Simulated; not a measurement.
# Zn8S7BCr4, revPBE: a self-consistent calculation at fixed positions

Program: an electronic-structure code (development build), plane waves with its own PAW datasets. The cell is a crystal's, with a point defect. It was generated, and needn't be a real material.

## Input

Lengths are in Å, energies in eV and positions fractional. Keys for the starting density, mixing and convergence are left out.

```yaml
crystal:
  lattice:
    - [4.967391, 2.835897, -0.08377]
    - [-3.304472, 5.659458, 0.113341]
    - [-0.183596, 0.065091, 8.368727]
  atoms:
    - { symbol: Zn, position: [0.185021, 0.249633, 0.156158] }
    - { symbol: Zn, position: [0.195062, 0.707084, 0.164852] }
    - { symbol: Zn, position: [0.674796, 0.97502, 0.167778] }
    - { symbol: Zn, position: [0.634021, 0.505536, 0.133192] }
    - { symbol: Zn, position: [0.352651, 0.48716, 0.831576] }
    - { symbol: Zn, position: [0.332968, 0.046337, 0.863997] }
    - { symbol: Zn, position: [0.806631, 0.250221, 0.880266] }
    - { symbol: Zn, position: [0.812223, 0.750697, 0.847885] }
    - { symbol: S, position: [0.180239, 0.282062, 0.672176] }
    - { symbol: S, position: [0.211045, 0.752347, 0.647497] }
    - { symbol: B, position: [0.656804, 0.010966, 0.672715] }
    - { symbol: S, position: [0.673176, 0.514159, 0.679851] }
    - { symbol: S, position: [0.329039, 0.478287, 0.361095] }
    - { symbol: S, position: [0.346906, 0.999071, 0.305241] }
    - { symbol: S, position: [0.830663, 0.23673, 0.31869] }
    - { symbol: S, position: [0.804063, 0.722408, 0.368543] }
    - { symbol: Cr, position: [0.978987, 0.992733, 0.988423] }
    - { symbol: Cr, position: [0.028161, 0.493626, 0.02202] }
    - { symbol: Cr, position: [0.492682, 0.246174, 0.009737] }
    - { symbol: Cr, position: [0.528578, 0.748708, 0.001819] }
kpoints:
  mp_grid: { grid: [3, 3, 2], shift: [0.5, 0.5, 0.5] }
magnetization:
  spin_polarized: false
scf:
  occupations: { method: gaussian, width: 0.2496 }
  lower_state_search: "off"
hamiltonian:
  pseudopotentials: { kind: paw }
  xc: revpbe
basis:
  ecutwfc: 420
```

## Result

- Free energy: -46569.9031 eV per cell, -2328.4952 eV per atom (its zero depends on the PAW datasets)
- Energy extrapolated to zero smearing: -46569.5066 eV per cell
- Valence electrons: 197
- k-points at the start of the run: 9
- Spin: not polarised

Electrons near each atom are the smooth valence density's integral over a sphere (radii in Å: Zn 1.40, S 1.32, B 1.15, Cr 1.40). The spheres may overlap, only waves up to 11 Å⁻¹ are summed, and the values aren't ionic charges.

| Atom | Electrons |
|---|---|
| Zn 1 | 12.21 |
| Zn 2 | 11.87 |
| Zn 3 | 12.06 |
| Zn 4 | 12.13 |
| Zn 5 | 12.10 |
| Zn 6 | 12.00 |
| Zn 7 | 12.01 |
| Zn 8 | 12.02 |
| S 9 | 5.25 |
| S 10 | 5.02 |
| B 11 | 2.05 |
| S 12 | 5.27 |
| S 13 | 5.17 |
| S 14 | 5.32 |
| S 15 | 5.16 |
| S 16 | 5.05 |
| Cr 17 | 13.75 |
| Cr 18 | 13.85 |
| Cr 19 | 14.36 |
| Cr 20 | 14.14 |

Long-wave Fourier components of the smooth valence density, as its integral over the cell times exp(-iG·r), in electrons:

| h k l | d, Å | Re | Im |
|---|---|---|---|
| 0 0 1 | 8.362 | 85.0 | -5.58 |
| 0 1 0 | 6.550 | -7.08 | -2.56 |
| 1 0 0 | 5.718 | -9.58 | -1.41 |
| 0 1 1 | 5.246 | 2.84 | -6.30 |
| 0 1 -1 | 5.072 | 0.01 | -3.74 |
| 1 0 -1 | 4.786 | -3.03 | 4.55 |
| 1 0 1 | 4.656 | -5.72 | 4.18 |
| 1 -1 0 | 4.327 | 10.4 | 5.87 |
| 1 1 0 | 4.288 | -5.61 | 5.26 |
| 0 0 2 | 4.181 | 7.72 | -0.09 |
| 1 -1 -1 | 3.916 | -2.16 | -4.95 |
| 1 1 1 | 3.817 | -1.24 | 4.37 |
| 1 1 -1 | 3.815 | -3.84 | -0.02 |
| 1 -1 1 | 3.774 | 11.3 | 9.14 |

This state isn't known to be the ground state.
